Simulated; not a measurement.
# C2Br6H2, PBE: a self-consistent calculation at fixed positions

Program: an electronic-structure code (development build), plane waves with its own PAW datasets. The cell is a crystal's, with a point defect. It was generated, and needn't be a real material.

## Input

Lengths are in Å, energies in eV and positions fractional. Keys for the starting density, mixing and convergence are left out.

```yaml
crystal:
  lattice:
    - [3.09946, 5.542913, 0.331293]
    - [-3.104586, 5.545872, 0.389553]
    - [-0.067125, 0.479507, 6.874441]
  atoms:
    - { symbol: C, position: [0.680291, 0.95647, 0.021085] }
    - { symbol: Br, position: [0.058317, 0.637081, 0.515489] }
    - { symbol: Br, position: [0.374545, 0.699415, 0.002324] }
    - { symbol: Br, position: [0.302648, 0.050411, 0.49811] }
    - { symbol: Br, position: [0.950356, 0.359955, 0.99347] }
    - { symbol: Br, position: [0.596344, 0.325088, 0.492751] }
    - { symbol: Br, position: [0.665527, 0.66794, 0.087053] }
    - { symbol: C, position: [0.308528, 0.338521, 0.597253] }
    - { symbol: H, position: [0.675608, 0.64087, 0.238216] }
    - { symbol: H, position: [0.313472, 0.341269, 0.730036] }
kpoints:
  mp_grid: { grid: [4, 4, 3], shift: [0.5, 0.5, 0.0] }
magnetization:
  spin_polarized: false
scf:
  occupations: { method: fermi_dirac }
  lower_state_search: "off"
hamiltonian:
  pseudopotentials: { kind: paw }
  xc: pbe
basis:
  ecutwfc: 420
```

## Result

- Free energy: -17209.9132 eV per cell, -1720.9913 eV per atom (its zero depends on the PAW datasets)
- Energy extrapolated to zero smearing: -17209.9037 eV per cell
- Valence electrons: 52
- k-points at the start of the run: 24
- Spin: not polarised

Electrons near each atom are the smooth valence density's integral over a sphere (radii in Å: C 1.06, Br 1.40, H 0.66). The spheres may overlap, only waves up to 11 Å⁻¹ are summed, and the values aren't ionic charges.

| Atom | Electrons |
|---|---|
| C 1 | 3.38 |
| Br 2 | 6.37 |
| Br 3 | 6.63 |
| Br 4 | 6.07 |
| Br 5 | 6.55 |
| Br 6 | 6.30 |
| Br 7 | 8.12 |
| C 8 | 4.39 |
| H 9 | 1.20 |
| H 10 | 1.13 |

Long-wave Fourier components of the smooth valence density, as its integral over the cell times exp(-iG·r), in electrons:

| h k l | d, Å | Re | Im |
|---|---|---|---|
| 0 0 1 | 6.828 | -0.20 | -1.00 |
| 1 1 0 | 5.506 | -5.26 | -3.10 |
| 1 0 0 | 5.407 | -5.71 | -1.51 |
| 0 1 0 | 5.402 | -7.46 | 1.05 |
| 1 1 1 | 4.598 | -4.36 | -12.4 |
| 0 1 1 | 4.418 | 3.33 | 8.65 |
| 1 0 1 | 4.344 | 5.09 | 11.5 |
| 1 0 -1 | 4.141 | -5.25 | 8.13 |
| 0 1 -1 | 4.076 | -5.09 | 9.05 |
| 1 1 -1 | 4.030 | 4.31 | -10.9 |
| 0 0 2 | 3.414 | 20.6 | -6.62 |
| 2 1 0 | 3.160 | -2.48 | 0.59 |
| 1 2 0 | 3.158 | -0.70 | -0.18 |
| 1 -1 0 | 3.102 | -1.03 | -0.27 |

This state isn't known to be the ground state.
